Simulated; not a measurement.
# PbO6Li8, a composed functional: a self-consistent calculation at fixed positions

Program: an electronic-structure code (development build), plane waves with its own PAW datasets. The cell is strained, with displaced atoms. It was generated, and needn't be a real material.

## Input

Lengths are in Å, energies in eV and positions fractional. Keys for the starting density, mixing and convergence are left out.

```yaml
crystal:
  lattice:
    - [5.336383, -0.042557, 0.048203]
    - [-2.705047, 4.735054, -0.094134]
    - [0.069877, -3.218522, 5.303675]
  atoms:
    - { symbol: Pb, position: [0.010768, 0.009319, 0.001882] }
    - { symbol: O, position: [0.409011, 0.173918, 0.263408] }
    - { symbol: O, position: [0.118391, 0.506949, 0.256859] }
    - { symbol: O, position: [0.763165, 0.875027, 0.258286] }
    - { symbol: O, position: [0.603795, 0.856758, 0.744464] }
    - { symbol: O, position: [0.921195, 0.524085, 0.768867] }
    - { symbol: O, position: [0.23521, 0.136101, 0.757452] }
    - { symbol: Li, position: [0.350216, 0.678172, 0.047375] }
    - { symbol: Li, position: [0.646569, 0.316489, 0.956297] }
    - { symbol: Li, position: [0.482524, 0.592047, 0.366812] }
    - { symbol: Li, position: [0.770907, 0.253304, 0.370317] }
    - { symbol: Li, position: [0.096405, 0.87514, 0.359327] }
    - { symbol: Li, position: [0.508513, 0.407718, 0.642933] }
    - { symbol: Li, position: [0.23869, 0.752174, 0.650411] }
    - { symbol: Li, position: [0.892137, 0.136418, 0.651371] }
kpoints:
  mp_grid: { grid: [4, 5, 4], shift: [0.0, 0.0, 0.0] }
magnetization:
  spin_polarized: false
scf:
  occupations: { method: fermi_dirac }
  lower_state_search: "off"
hamiltonian:
  pseudopotentials: { kind: paw }
  xc: { exchange: rpbe, correlation: lda }
basis:
  ecutwfc: 420
```

## Result

- Free energy: -17155.5759 eV per cell, -1143.7051 eV per atom (its zero depends on the PAW datasets)
- Energy extrapolated to zero smearing: -17155.5759 eV per cell
- Valence electrons: 74
- k-points at the start of the run: 42
- Spin: not polarised

Electrons near each atom are the smooth valence density's integral over a sphere (radii in Å: Pb 1.40, O 0.95, Li 1.40). The spheres may overlap, only waves up to 11 Å⁻¹ are summed, and the values aren't ionic charges.

| Atom | Electrons |
|---|---|
| Pb 1 | 12.36 |
| O 2 | 5.77 |
| O 3 | 5.78 |
| O 4 | 5.77 |
| O 5 | 5.77 |
| O 6 | 5.78 |
| O 7 | 5.80 |
| Li 8 | 3.19 |
| Li 9 | 3.18 |
| Li 10 | 4.38 |
| Li 11 | 4.19 |
| Li 12 | 3.95 |
| Li 13 | 3.81 |
| Li 14 | 4.44 |
| Li 15 | 4.25 |

Long-wave Fourier components of the smooth valence density, as its integral over the cell times exp(-iG·r), in electrons:

| h k l | d, Å | Re | Im |
|---|---|---|---|
| 0 0 1 | 5.255 | 6.08 | 0.15 |
| 0 1 -1 | 4.551 | 7.67 | -1.14 |
| 1 -1 0 | 4.445 | 7.86 | 0.76 |
| 1 0 0 | 4.428 | 7.65 | -1.44 |
| 1 -1 1 | 4.073 | 9.90 | -1.67 |
| 0 1 0 | 3.993 | 9.31 | -0.44 |
| 1 0 -1 | 3.980 | 9.82 | -1.46 |
| 0 1 -2 | 3.067 | 2.18 | -0.10 |
| 1 0 1 | 2.997 | 4.96 | 0.10 |
| 1 -1 -1 | 2.970 | 3.29 | 0.11 |
| 1 -2 1 | 2.725 | -6.64 | -0.36 |
| 1 1 -1 | 2.689 | -9.14 | 0.10 |
| 2 -1 0 | 2.668 | -7.15 | -0.73 |
| 1 -1 2 | 2.650 | 8.75 | -1.06 |

This state isn't known to be the ground state.
